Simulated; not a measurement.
# Bi8I, RPBE: a self-consistent calculation at fixed positions

Program: an electronic-structure code (development build), plane waves with its own PAW datasets. The system is an isolated atom, molecule or cluster in a periodic box.

## Input

Lengths are in Å, energies in eV and positions fractional. Keys for the starting density, mixing and convergence are left out.

```yaml
crystal:
  lattice:
    - [13.907053, 0.0, 0.0]
    - [0.0, 13.907053, 0.0]
    - [0.0, 0.0, 13.907053]
  atoms:
    - { symbol: Bi, position: [0.355092452, 0.355092452, 0.66394845] }
    - { symbol: Bi, position: [0.355092452, 0.355092452, 0.33605155] }
    - { symbol: Bi, position: [0.355092452, 0.644907548, 0.66394845] }
    - { symbol: Bi, position: [0.355092452, 0.644907548, 0.33605155] }
    - { symbol: Bi, position: [0.644907548, 0.355092452, 0.66394845] }
    - { symbol: Bi, position: [0.644907548, 0.355092452, 0.33605155] }
    - { symbol: Bi, position: [0.644907548, 0.644907548, 0.66394845] }
    - { symbol: Bi, position: [0.644907548, 0.644907548, 0.33605155] }
    - { symbol: I, position: [0.5, 0.5, 0.5] }
kpoints:
  mp_grid: { grid: [1, 1, 1], shift: [0.0, 0.0, 0.0] }
magnetization:
  spin_polarized: false
scf:
  occupations: { method: fermi_dirac, width: 0.0815 }
  lower_state_search: "off"
hamiltonian:
  pseudopotentials: { kind: paw }
  xc: rpbe
total_charge: -1
basis:
  ecutwfc: 420
```

## Result

- Free energy: -106807.7366 eV per cell, -11867.5263 eV per atom (its zero depends on the PAW datasets)
- Energy extrapolated to zero smearing: -106807.5283 eV per cell
- Valence electrons: 138
- k-points at the start of the run: 1
- Spin: not polarised

Electrons near each atom are the smooth valence density's integral over a sphere (radii in Å: Bi 1.40, I 1.40). The spheres may overlap, only waves up to 11 Å⁻¹ are summed, and the values aren't ionic charges.

| Atom | Electrons |
|---|---|
| Bi 1 | 12.61 |
| Bi 2 | 12.61 |
| Bi 3 | 12.61 |
| Bi 4 | 12.61 |
| Bi 5 | 12.61 |
| Bi 6 | 12.61 |
| Bi 7 | 12.61 |
| Bi 8 | 12.61 |
| I 9 | 14.91 |

Long-wave Fourier components of the smooth valence density, as its integral over the cell times exp(-iG·r), in electrons:

| h k l | d, Å | Re | Im |
|---|---|---|---|
| 0 0 1 | 13.907 | -76.4 | 0.00 |
| 0 1 0 | 13.907 | -88.0 | 0.00 |
| 1 0 0 | 13.907 | -88.0 | 0.00 |
| 0 1 1 | 9.834 | 51.4 | 0.00 |
| 0 1 -1 | 9.834 | 51.4 | 0.00 |
| 1 0 1 | 9.834 | 51.4 | 0.00 |
| 1 0 -1 | 9.834 | 51.4 | 0.00 |
| 1 1 0 | 9.834 | 58.3 | 0.00 |
| 1 -1 0 | 9.834 | 58.3 | 0.00 |
| 1 1 1 | 8.029 | -36.4 | 0.00 |
| 1 1 -1 | 8.029 | -36.4 | 0.00 |
| 1 -1 1 | 8.029 | -36.4 | 0.00 |
| 1 -1 -1 | 8.029 | -36.4 | 0.00 |
| 0 0 2 | 6.954 | -33.6 | 0.00 |

This state isn't known to be the ground state.
